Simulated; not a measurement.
# Pd2InDy, a composed functional +U: a self-consistent calculation at fixed positions

Program: an electronic-structure code (development build), plane waves with its own PAW datasets. The cell matches entry 1524285 of the Crystallography Open Database, at 1.037 times its volume per atom.

## Input

Lengths are in Å, energies in eV and positions fractional. Keys for the starting density, mixing and convergence are left out.

```yaml
crystal:
  lattice:
    - [0.0, 3.401208, 3.401208]
    - [3.401208, 0.0, 3.401208]
    - [3.401208, 3.401208, 0.0]
  atoms:
    - { symbol: Pd, position: [0.25, 0.25, 0.25] }
    - { symbol: Pd, position: [0.75, 0.75, 0.75] }
    - { symbol: In, position: [0.0, 0.0, 0.0] }
    - { symbol: Dy, position: [0.5, 0.5, 0.5] }
kpoints:
  mp_grid: { grid: [5, 5, 5], shift: [0.0, 0.0, 0.0] }
magnetization:
  spin_polarized: false
scf:
  occupations: { method: fermi_dirac }
hamiltonian:
  pseudopotentials: { kind: paw }
  xc: { exchange: r2scan, correlation: pbe }
  hubbard:
    projectors: all-electron-ortho-atomic
    sites: [{ species: In, l: d, u_eff: 9.95 }]
basis:
  ecutwfc: 500
```

## Result

- Free energy: -30197.0607 eV per cell, -7549.2652 eV per atom (its zero depends on the PAW datasets)
- Energy extrapolated to zero smearing: -30196.8877 eV per cell
- Valence electrons: 69
- k-points at the start of the run: 63 (the crystal's symmetry wasn't imposed)
- Spin: not polarised

Electrons near each atom are the smooth valence density's integral over a sphere (radii in Å: Pd 1.40, In 1.40, Dy 1.40). The spheres may overlap, only waves up to 11 Å⁻¹ are summed, and the values aren't ionic charges.

| Atom | Electrons |
|---|---|
| Pd 1 | 17.31 |
| Pd 2 | 17.31 |
| In 3 | 11.50 |
| Dy 4 | 17.89 |

Eigenvalues of the Hubbard occupation matrices (for one spin):

- In 3 4d: 1.00 1.00 1.00 1.00 1.00

Long-wave Fourier components of the smooth valence density, as the integral over the cell of the density times exp(-iG·r), in electrons:

| h k l | d, Å | Re | Im |
|---|---|---|---|
| 0 0 1 | 3.927 | -5.58 | 0.00 |
| 0 1 0 | 3.927 | -5.58 | 0.00 |
| 1 0 0 | 3.927 | -5.58 | 0.00 |
| 1 1 1 | 3.927 | -5.58 | 0.00 |
| 0 1 1 | 3.401 | -3.57 | 0.00 |
| 1 0 1 | 3.401 | -3.57 | 0.00 |
| 1 1 0 | 3.401 | -3.57 | 0.00 |
| 0 1 -1 | 2.405 | 35.4 | 0.00 |
| 1 0 -1 | 2.405 | 35.4 | 0.00 |
| 1 1 2 | 2.405 | 35.4 | 0.00 |
| 1 -1 0 | 2.405 | 35.4 | 0.00 |
| 1 2 1 | 2.405 | 35.4 | 0.00 |
| 2 1 1 | 2.405 | 35.4 | 0.00 |
| 0 1 2 | 2.051 | -3.97 | 0.00 |

This state isn't known to be the ground state. Spin polarisation was switched off, and a magnetic state may lie much lower.
